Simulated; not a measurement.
# Cd2Au2S4Cs2, PBE: a self-consistent calculation at fixed positions

Program: an electronic-structure code (development build), plane waves with its own PAW datasets. The cell is strained, with displaced atoms. It was generated, and needn't be a real material.

## Input

Lengths are in Å, energies in eV and positions fractional. Keys for the starting density, mixing and convergence are left out.

```yaml
crystal:
  lattice:
    - [6.818406, 0.143698, -0.104248]
    - [3.255809, -6.887737, 0.056085]
    - [0.095596, 0.092956, -6.079843]
  atoms:
    - { symbol: Cd, position: [0.742187, 0.996583, 0.487902] }
    - { symbol: Cd, position: [0.235191, 0.998018, 0.512318] }
    - { symbol: Au, position: [0.512503, 0.983881, 0.995809] }
    - { symbol: Au, position: [0.999087, 0.990809, 0.989709] }
    - { symbol: S, position: [0.603945, 0.772321, 0.697558] }
    - { symbol: S, position: [0.894367, 0.215451, 0.711757] }
    - { symbol: S, position: [0.379567, 0.206366, 0.289501] }
    - { symbol: S, position: [0.108123, 0.782336, 0.294475] }
    - { symbol: Cs, position: [0.23811, 0.49951, 0.766452] }
    - { symbol: Cs, position: [0.753119, 0.49204, 0.229091] }
kpoints:
  mp_grid: { grid: [3, 3, 3], shift: [0.0, 0.0, 0.5] }
magnetization:
  spin_polarized: false
scf:
  occupations: { method: fermi_dirac }
  lower_state_search: "off"
hamiltonian:
  pseudopotentials: { kind: paw }
  xc: pbe
basis:
  ecutwfc: 420
```

## Result

- Free energy: -57764.5808 eV per cell, -5776.4581 eV per atom (its zero depends on the PAW datasets)
- Energy extrapolated to zero smearing: -57764.5808 eV per cell
- Valence electrons: 120
- k-points at the start of the run: 14
- Spin: not polarised

Electrons near each atom are the smooth valence density's integral over a sphere (radii in Å: Cd 1.40, Au 1.40, S 1.32, Cs 1.40). The spheres may overlap, only waves up to 11 Å⁻¹ are summed, and the values aren't ionic charges.

| Atom | Electrons |
|---|---|
| Cd 1 | 18.68 |
| Cd 2 | 18.77 |
| Au 3 | 17.93 |
| Au 4 | 17.88 |
| S 5 | 5.38 |
| S 6 | 5.38 |
| S 7 | 5.36 |
| S 8 | 5.36 |
| Cs 9 | 6.68 |
| Cs 10 | 6.69 |

Long-wave Fourier components of the smooth valence density, as its integral over the cell times exp(-iG·r), in electrons:

| h k l | d, Å | Re | Im |
|---|---|---|---|
| 0 1 0 | 6.952 | 61.2 | 3.16 |
| 1 0 0 | 6.222 | 1.68 | 1.02 |
| 0 0 1 | 6.076 | -6.00 | 1.50 |
| 1 1 0 | 6.017 | 0.13 | -0.23 |
| 0 1 -1 | 4.644 | -4.45 | 0.41 |
| 0 1 1 | 4.509 | -4.96 | 2.18 |
| 1 0 1 | 4.438 | 1.94 | 2.28 |
| 1 1 1 | 4.304 | 1.86 | 1.64 |
| 1 0 -1 | 4.261 | -2.81 | 0.43 |
| 1 1 -1 | 4.246 | -2.73 | -0.20 |
| 1 -1 0 | 3.910 | 0.63 | 1.82 |
| 1 2 0 | 3.759 | 0.19 | 0.55 |
| 0 2 0 | 3.476 | 50.9 | 4.68 |
| 2 1 0 | 3.406 | 17.3 | -2.79 |

This state isn't known to be the ground state.
